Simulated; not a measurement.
# Sr2V2O6, PBE +U: a self-consistent calculation at fixed positions

Program: an electronic-structure code (development build), plane waves with its own PAW datasets. The cell matches entry 1512119 of the Crystallography Open Database, at 0.980 times its volume per atom.

## Input

Lengths are in Å, energies in eV and positions fractional. Keys for the starting density, mixing and convergence are left out.

```yaml
crystal:
  lattice:
    - [3.81395144, 3.81395144, 0.0]
    - [0.0, 3.81395144, 3.81395144]
    - [3.81395144, 0.0, 3.81395144]
  atoms:
    - { symbol: Sr, position: [0.25, 0.25, 0.25] }
    - { symbol: Sr, position: [0.75, 0.75, 0.75] }
    - { symbol: V, position: [0.0, 0.0, 0.0], spin: 2.0 }
    - { symbol: V, position: [0.5, 0.5, 0.5], spin: 2.0 }
    - { symbol: O, position: [0.25, 0.75, 0.25] }
    - { symbol: O, position: [0.75, 0.25, 0.75] }
    - { symbol: O, position: [0.25, 0.25, 0.75] }
    - { symbol: O, position: [0.75, 0.75, 0.25] }
    - { symbol: O, position: [0.25, 0.75, 0.75] }
    - { symbol: O, position: [0.75, 0.25, 0.25] }
kpoints:
  mp_grid: { grid: [4, 4, 4], shift: [0.0, 0.0, 0.0] }
magnetization:
  spin_polarized: true
scf:
  occupations: { method: fermi_dirac }
hamiltonian:
  pseudopotentials: { kind: paw }
  xc: pbe
  hubbard:
    projectors: all-electron-ortho-atomic
    sites: [{ species: V, l: d, u_eff: 5.18 }]
basis:
  ecutwfc: 420
```

## Result

- Free energy: -16320.6467 eV per cell, -1632.0647 eV per atom (its zero depends on the PAW datasets)
- Energy extrapolated to zero smearing: -16320.6455 eV per cell
- Valence electrons: 82
- k-points at the start of the run: 36 (the crystal's symmetry wasn't imposed)
- Spin: collinear
- Total spin moment of the cell: about 2.0 μB

Electrons near each atom are the smooth valence density's integral over a sphere (radii in Å: Sr 1.40, V 1.40, O 0.95). The spheres may overlap, only waves up to 11 Å⁻¹ are summed, and the values aren't ionic charges. The spin moments are the program's own, from other spheres that don't overlap.

| Atom | Electrons | Spin moment, μB |
|---|---|---|
| Sr 1 | 8.12 | 0.00 |
| Sr 2 | 8.12 | 0.00 |
| V 3 | 13.55 | 0.83 |
| V 4 | 13.55 | 0.83 |
| O 5 | 5.79 | -0.02 |
| O 6 | 5.79 | -0.02 |
| O 7 | 5.79 | -0.02 |
| O 8 | 5.79 | -0.02 |
| O 9 | 5.79 | -0.02 |
| O 10 | 5.79 | -0.02 |

Long-wave Fourier components of the smooth valence density, as its integral over the cell times exp(-iG·r), in electrons:

| h k l | d, Å | Re | Im |
|---|---|---|---|
| 0 1 1 | 3.814 | 17.1 | 0.00 |
| 1 0 1 | 3.814 | 17.1 | 0.00 |
| 1 1 0 | 3.814 | 17.1 | 0.00 |
| 0 1 -1 | 2.697 | 14.7 | 0.00 |
| 1 0 -1 | 2.697 | 14.7 | 0.00 |
| 1 1 2 | 2.697 | 14.7 | 0.00 |
| 1 2 1 | 2.697 | 14.6 | 0.00 |
| 1 -1 0 | 2.697 | 14.6 | 0.00 |
| 2 1 1 | 2.697 | 14.6 | 0.00 |
| 0 1 2 | 2.300 | 0.09 | 0.00 |
| 1 0 2 | 2.300 | -0.09 | 0.00 |
| 1 2 0 | 2.300 | -0.08 | 0.00 |
| 1 2 2 | 2.300 | 0.02 | 0.00 |
| 1 -1 1 | 2.300 | -0.11 | 0.00 |

This state isn't known to be the ground state.
